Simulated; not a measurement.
# Se, PBE: a self-consistent calculation at fixed positions

Program: an electronic-structure code (development build), plane waves with its own PAW datasets. The system is an isolated atom, molecule or cluster in a periodic box.

## Input

Lengths are in Å, energies in eV and positions fractional. Keys for the starting density, mixing and convergence are left out.

```yaml
crystal:
  lattice:
    - [11.346368, 0.0, 0.0]
    - [0.0, 10.060637, 0.0]
    - [0.0, 0.0, 11.818393]
  atoms:
    - { symbol: Se, position: [0.73323, 0.497891, 0.71493] }
kpoints:
  mp_grid: { grid: [1, 1, 1], shift: [0.0, 0.0, 0.0] }
magnetization:
  spin_polarized: false
scf:
  occupations: { method: fermi_dirac }
  lower_state_search: "off"
hamiltonian:
  pseudopotentials: { kind: paw }
  xc: pbe
basis:
  ecutwfc: 420
```

## Result

- Free energy: -5465.9667 eV per cell, -5465.9667 eV per atom (its zero depends on the PAW datasets)
- Energy extrapolated to zero smearing: -5465.7758 eV per cell
- Valence electrons: 16
- k-points at the start of the run: 1
- Spin: not polarised

Electrons near each atom are the smooth valence density's integral over a sphere (radii in Å: Se 1.40). The spheres may overlap, only waves up to 11 Å⁻¹ are summed, and the values aren't ionic charges.

| Atom | Electrons |
|---|---|
| Se 1 | 14.45 |

Long-wave Fourier components of the smooth valence density, as its integral over the cell times exp(-iG·r), in electrons:

| h k l | d, Å | Re | Im |
|---|---|---|---|
| 0 0 1 | 11.818 | -3.39 | 15.1 |
| 1 0 0 | 11.346 | -1.63 | 15.4 |
| 0 1 0 | 10.061 | -15.3 | -0.20 |
| 1 0 1 | 8.185 | -14.2 | -4.80 |
| 1 0 -1 | 8.185 | 14.9 | -1.72 |
| 0 1 1 | 7.661 | 3.44 | -14.5 |
| 0 1 -1 | 7.661 | 3.05 | 14.5 |
| 1 1 0 | 7.528 | 1.75 | -14.7 |
| 1 -1 0 | 7.528 | 1.36 | -14.8 |
| 1 1 1 | 6.349 | 13.6 | 4.79 |
| 1 1 -1 | 6.349 | -14.3 | 1.46 |
| 1 -1 1 | 6.349 | 13.7 | 4.43 |
| 1 -1 -1 | 6.349 | -14.3 | 1.84 |
| 0 0 2 | 5.909 | -12.8 | -6.05 |

This state isn't known to be the ground state.
